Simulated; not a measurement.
# O8Ge2Eu4, PBE: a self-consistent calculation at fixed positions

Program: an electronic-structure code (development build), plane waves with its own PAW datasets. The cell is a known structure type with other elements put in, then strained and with its atoms displaced. It was generated, and needn't be a real material.

## Input

Lengths are in Å, energies in eV and positions fractional. Keys for the starting density, mixing and convergence are left out.

```yaml
crystal:
  lattice:
    - [-3.525051, 5.522395, 0.052838]
    - [3.451158, 0.011224, 5.883868]
    - [3.451003, 5.476251, 0.010445]
  atoms:
    - { symbol: O, position: [0.291524, 0.08152, 0.181056] }
    - { symbol: O, position: [0.800454, 0.094954, 0.224233] }
    - { symbol: O, position: [0.246602, 0.415706, 0.789588] }
    - { symbol: O, position: [0.156448, 0.41093, 0.304517] }
    - { symbol: O, position: [0.701089, 0.906871, 0.836547] }
    - { symbol: O, position: [0.20968, 0.913049, 0.743957] }
    - { symbol: O, position: [0.760831, 0.567668, 0.203286] }
    - { symbol: O, position: [0.840081, 0.589706, 0.693892] }
    - { symbol: Ge, position: [0.133314, 0.251475, 0.114709] }
    - { symbol: Ge, position: [0.873481, 0.735272, 0.877695] }
    - { symbol: Eu, position: [0.447269, 0.247523, 0.441239] }
    - { symbol: Eu, position: [0.810017, 0.252399, 0.785933] }
    - { symbol: Eu, position: [0.552503, 0.762695, 0.528959] }
    - { symbol: Eu, position: [0.191121, 0.749774, 0.207444] }
kpoints:
  mp_grid: { grid: [4, 3, 4], shift: [0.5, 0.5, 0.0] }
magnetization:
  spin_polarized: false
scf:
  occupations: { method: fermi_dirac }
  lower_state_search: "off"
hamiltonian:
  pseudopotentials: { kind: paw }
  xc: pbe
basis:
  ecutwfc: 420
```

## Result

- Free energy: -48179.9508 eV per cell, -3441.4251 eV per atom (its zero depends on the PAW datasets)
- Energy extrapolated to zero smearing: -48178.3602 eV per cell
- Valence electrons: 144
- k-points at the start of the run: 24
- Spin: not polarised

Electrons near each atom are the smooth valence density's integral over a sphere (radii in Å: O 0.95, Ge 1.40, Eu 1.40). The spheres may overlap, only waves up to 11 Å⁻¹ are summed, and the values aren't ionic charges.

| Atom | Electrons |
|---|---|
| O 1 | 5.72 |
| O 2 | 5.71 |
| O 3 | 5.72 |
| O 4 | 5.70 |
| O 5 | 5.68 |
| O 6 | 5.70 |
| O 7 | 5.74 |
| O 8 | 5.74 |
| Ge 9 | 14.24 |
| Ge 10 | 14.30 |
| Eu 11 | 14.97 |
| Eu 12 | 14.93 |
| Eu 13 | 14.91 |
| Eu 14 | 14.96 |

Long-wave Fourier components of the smooth valence density, as its integral over the cell times exp(-iG·r), in electrons:

| h k l | d, Å | Re | Im |
|---|---|---|---|
| 0 1 0 | 5.904 | -0.55 | -0.49 |
| 1 0 1 | 5.499 | 0.30 | 2.69 |
| 1 0 0 | 5.332 | 7.02 | -0.53 |
| 1 -1 0 | 5.262 | 2.81 | -1.21 |
| 0 0 1 | 5.255 | 3.09 | -2.08 |
| 0 1 1 | 5.237 | -5.39 | -1.50 |
| 1 1 1 | 4.047 | 1.62 | -0.06 |
| 1 -1 1 | 4.001 | -0.47 | -0.70 |
| 1 -1 -1 | 3.488 | 3.37 | 0.32 |
| 1 1 0 | 3.304 | -16.8 | -1.32 |
| 0 1 -1 | 3.273 | 11.9 | 0.00 |
| 0 2 1 | 3.260 | -12.2 | -2.12 |
| 1 -2 0 | 3.254 | -14.6 | 3.21 |
| 2 0 1 | 3.158 | -46.2 | -1.11 |

This state isn't known to be the ground state.
